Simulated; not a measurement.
# Tl2YIO4, BLYP: a self-consistent calculation at fixed positions

Program: an electronic-structure code (development build), plane waves with its own PAW datasets. The cell is a known structure type with other elements put in, at an estimated volume. It was generated, and needn't be a real material.

## Input

Lengths are in Å, energies in eV and positions fractional. Keys for the starting density, mixing and convergence are left out.

```yaml
crystal:
  lattice:
    - [3.899227, 0.0, 0.0]
    - [0.0, 3.899227, 0.0]
    - [0.0, 0.0, 9.555743]
  atoms:
    - { symbol: Tl, position: [0.5, 0.5, 0.7414] }
    - { symbol: Tl, position: [0.5, 0.5, 0.2586] }
    - { symbol: "Y", position: [0.0, 0.0, 0.0] }
    - { symbol: I, position: [0.0, 0.0, 0.5] }
    - { symbol: O, position: [0.5, 0.0, 0.858] }
    - { symbol: O, position: [0.0, 0.5, 0.858] }
    - { symbol: O, position: [0.5, 0.0, 0.142] }
    - { symbol: O, position: [0.0, 0.5, 0.142] }
kpoints:
  mp_grid: { grid: [5, 5, 2], shift: [0.5, 0.5, 0.5] }
magnetization:
  spin_polarized: false
scf:
  occupations: { method: fermi_dirac, width: 0.013 }
  lower_state_search: "off"
hamiltonian:
  pseudopotentials: { kind: paw }
  xc: blyp
basis:
  ecutwfc: 420
```

## Result

- Free energy: -36613.6929 eV per cell, -4576.7116 eV per atom (its zero depends on the PAW datasets)
- Energy extrapolated to zero smearing: -36613.6929 eV per cell
- Valence electrons: 78
- k-points at the start of the run: 6
- Spin: not polarised

Electrons near each atom are the smooth valence density's integral over a sphere (radii in Å: Tl 1.40, Y 1.40, I 1.40, O 0.95). The spheres may overlap, only waves up to 11 Å⁻¹ are summed, and the values aren't ionic charges.

| Atom | Electrons |
|---|---|
| Tl 1 | 11.21 |
| Tl 2 | 11.21 |
| Y 3 | 8.91 |
| I 4 | 15.07 |
| O 5 | 5.64 |
| O 6 | 5.64 |
| O 7 | 5.64 |
| O 8 | 5.64 |

Long-wave Fourier components of the smooth valence density, as its integral over the cell times exp(-iG·r), in electrons:

| h k l | d, Å | Re | Im |
|---|---|---|---|
| 0 0 1 | 9.556 | 7.47 | 0.00 |
| 0 0 2 | 4.778 | -2.74 | 0.00 |
| 0 1 0 | 3.899 | 1.91 | 0.00 |
| 1 0 0 | 3.899 | 1.91 | 0.00 |
| 0 1 1 | 3.610 | -4.36 | 0.00 |
| 0 1 -1 | 3.610 | -4.36 | 0.00 |
| 1 0 1 | 3.610 | -4.36 | 0.00 |
| 1 0 -1 | 3.610 | -4.36 | 0.00 |
| 0 0 3 | 3.185 | -19.5 | 0.00 |
| 0 1 2 | 3.021 | 29.3 | 0.00 |
| 0 1 -2 | 3.021 | 29.3 | 0.00 |
| 1 0 2 | 3.021 | 29.3 | 0.00 |
| 1 0 -2 | 3.021 | 29.3 | 0.00 |
| 1 1 0 | 2.757 | 9.55 | 0.00 |

This state isn't known to be the ground state.
